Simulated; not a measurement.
# Pr3MnN, a composed functional: a self-consistent calculation at fixed positions

Program: an electronic-structure code (development build), plane waves with its own PAW datasets. The cell is a known structure type with other elements put in, at an estimated volume. It was generated, and needn't be a real material.

## Input

Lengths are in Å, energies in eV and positions fractional. Keys for the starting density, mixing and convergence are left out.

```yaml
crystal:
  lattice:
    - [4.886322, 0.0, 0.0]
    - [0.0, 4.886322, 0.0]
    - [0.0, 0.0, 4.886322]
  atoms:
    - { symbol: Pr, position: [0.0, 0.5, 0.5] }
    - { symbol: Pr, position: [0.5, 0.0, 0.5] }
    - { symbol: Pr, position: [0.5, 0.5, 0.0] }
    - { symbol: Mn, position: [0.0, 0.0, 0.0] }
    - { symbol: "N", position: [0.5, 0.5, 0.5] }
kpoints:
  mp_grid: { grid: [4, 4, 4], shift: [0.5, 0.5, 0.5] }
magnetization:
  spin_polarized: false
scf:
  occupations: { method: fermi_dirac }
  lower_state_search: "off"
hamiltonian:
  pseudopotentials: { kind: paw }
  xc: { exchange: slater, correlation: pbe }
basis:
  ecutwfc: 420
```

## Result

- Free energy: -24236.2482 eV per cell, -4847.2496 eV per atom (its zero depends on the PAW datasets)
- Energy extrapolated to zero smearing: -24235.6885 eV per cell
- Valence electrons: 59
- k-points at the start of the run: 4
- Spin: not polarised

Electrons near each atom are the smooth valence density's integral over a sphere (radii in Å: Pr 1.40, Mn 1.40, N 1.02). The spheres may overlap, only waves up to 11 Å⁻¹ are summed, and the values aren't ionic charges.

| Atom | Electrons |
|---|---|
| Pr 1 | 10.48 |
| Pr 2 | 10.48 |
| Pr 3 | 10.48 |
| Mn 4 | 13.97 |
| N 5 | 4.79 |

Long-wave Fourier components of the smooth valence density, as its integral over the cell times exp(-iG·r), in electrons:

| h k l | d, Å | Re | Im |
|---|---|---|---|
| 0 0 1 | 4.886 | -0.58 | 0.00 |
| 0 1 0 | 4.886 | -0.58 | 0.00 |
| 1 0 0 | 4.886 | -0.58 | 0.00 |
| 0 1 1 | 3.455 | 8.33 | 0.00 |
| 0 1 -1 | 3.455 | 8.33 | 0.00 |
| 1 0 1 | 3.455 | 8.33 | 0.00 |
| 1 0 -1 | 3.455 | 8.33 | 0.00 |
| 1 1 0 | 3.455 | 8.33 | 0.00 |
| 1 -1 0 | 3.455 | 8.33 | 0.00 |
| 1 1 1 | 2.821 | 21.8 | 0.00 |
| 1 1 -1 | 2.821 | 21.8 | 0.00 |
| 1 -1 1 | 2.821 | 21.8 | 0.00 |
| 1 -1 -1 | 2.821 | 21.8 | 0.00 |
| 0 0 2 | 2.443 | 23.4 | 0.00 |

This state isn't known to be the ground state.
